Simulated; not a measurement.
# O8S2Ni2, r2SCAN +U: a self-consistent calculation at fixed positions

Program: an electronic-structure code (development build), plane waves with its own PAW datasets. The cell matches entry 2310561 of the Crystallography Open Database, at 0.992 times its volume per atom.

## Input

Lengths are in Å, energies in eV and positions fractional. Keys for the starting density, mixing and convergence are left out.

```yaml
crystal:
  lattice:
    - [2.57057, 3.910457, 0.0]
    - [2.57057, -3.910457, 0.0]
    - [0.0, 0.0, -6.320958]
  atoms:
    - { symbol: O, position: [0.25, 0.75, 0.95] }
    - { symbol: O, position: [0.75, 0.25, 0.45] }
    - { symbol: O, position: [0.75, 0.25, 0.05] }
    - { symbol: O, position: [0.25, 0.75, 0.55] }
    - { symbol: S, position: [0.36, 0.64, 0.75] }
    - { symbol: S, position: [0.64, 0.36, 0.25] }
    - { symbol: Ni, position: [0.0, 0.0, 0.0] }
    - { symbol: Ni, position: [0.0, 0.0, 0.5] }
    - { symbol: O, position: [0.73, 0.77, 0.75] }
    - { symbol: O, position: [0.27, 0.23, 0.25] }
    - { symbol: O, position: [0.77, 0.73, 0.25] }
    - { symbol: O, position: [0.23, 0.27, 0.75] }
kpoints:
  mp_grid: { grid: [4, 4, 3], shift: [0.5, 0.5, 0.5] }
magnetization:
  spin_polarized: false
scf:
  occupations: { method: fermi_dirac }
  lower_state_search: "off"
hamiltonian:
  pseudopotentials: { kind: paw }
  xc: r2scan
  hubbard:
    projectors: all-electron-ortho-atomic
    sites: [{ species: Ni, l: d, u_eff: 4.53 }]
basis:
  ecutwfc: 500
```

## Result

- Free energy: -18039.0293 eV per cell, -1503.2524 eV per atom (its zero depends on the PAW datasets)
- Energy extrapolated to zero smearing: -18039.0198 eV per cell
- Valence electrons: 96
- k-points at the start of the run: 12
- Spin: not polarised

Electrons near each atom are the smooth valence density's integral over a sphere (radii in Å: O 0.95, S 1.32, Ni 1.38). The spheres may overlap, only waves up to 11 Å⁻¹ are summed, and the values aren't ionic charges.

| Atom | Electrons |
|---|---|
| O 1 | 5.89 |
| O 2 | 5.89 |
| O 3 | 5.89 |
| O 4 | 5.89 |
| S 5 | 8.62 |
| S 6 | 8.62 |
| Ni 7 | 17.76 |
| Ni 8 | 17.76 |
| O 9 | 5.85 |
| O 10 | 5.85 |
| O 11 | 5.85 |
| O 12 | 5.85 |

Eigenvalues of the Hubbard occupation matrices (for one spin):

- Ni 7 3d: 0.21 0.98 0.99 1.00 1.00
- Ni 8 3d: 0.21 0.98 0.99 1.00 1.00

Long-wave Fourier components of the smooth valence density, as its integral over the cell times exp(-iG·r), in electrons:

| h k l | d, Å | Re | Im |
|---|---|---|---|
| 0 1 0 | 4.296 | 26.0 | 0.00 |
| 1 0 0 | 4.296 | 26.0 | 0.00 |
| 1 -1 0 | 3.910 | 27.8 | 0.00 |
| 0 1 1 | 3.553 | -10.3 | 0.00 |
| 0 1 -1 | 3.553 | 10.3 | 0.00 |
| 1 0 1 | 3.553 | 10.3 | 0.00 |
| 1 0 -1 | 3.553 | -10.3 | 0.00 |
| 1 -1 1 | 3.325 | -9.71 | 0.00 |
| 1 -1 -1 | 3.325 | 9.71 | 0.00 |
| 0 0 2 | 3.160 | 19.2 | 0.00 |
| 1 1 0 | 2.571 | 27.7 | 0.00 |
| 0 1 2 | 2.546 | 26.8 | 0.00 |
| 0 1 -2 | 2.546 | 26.8 | 0.00 |
| 1 0 2 | 2.546 | 26.8 | 0.00 |

This state isn't known to be the ground state.
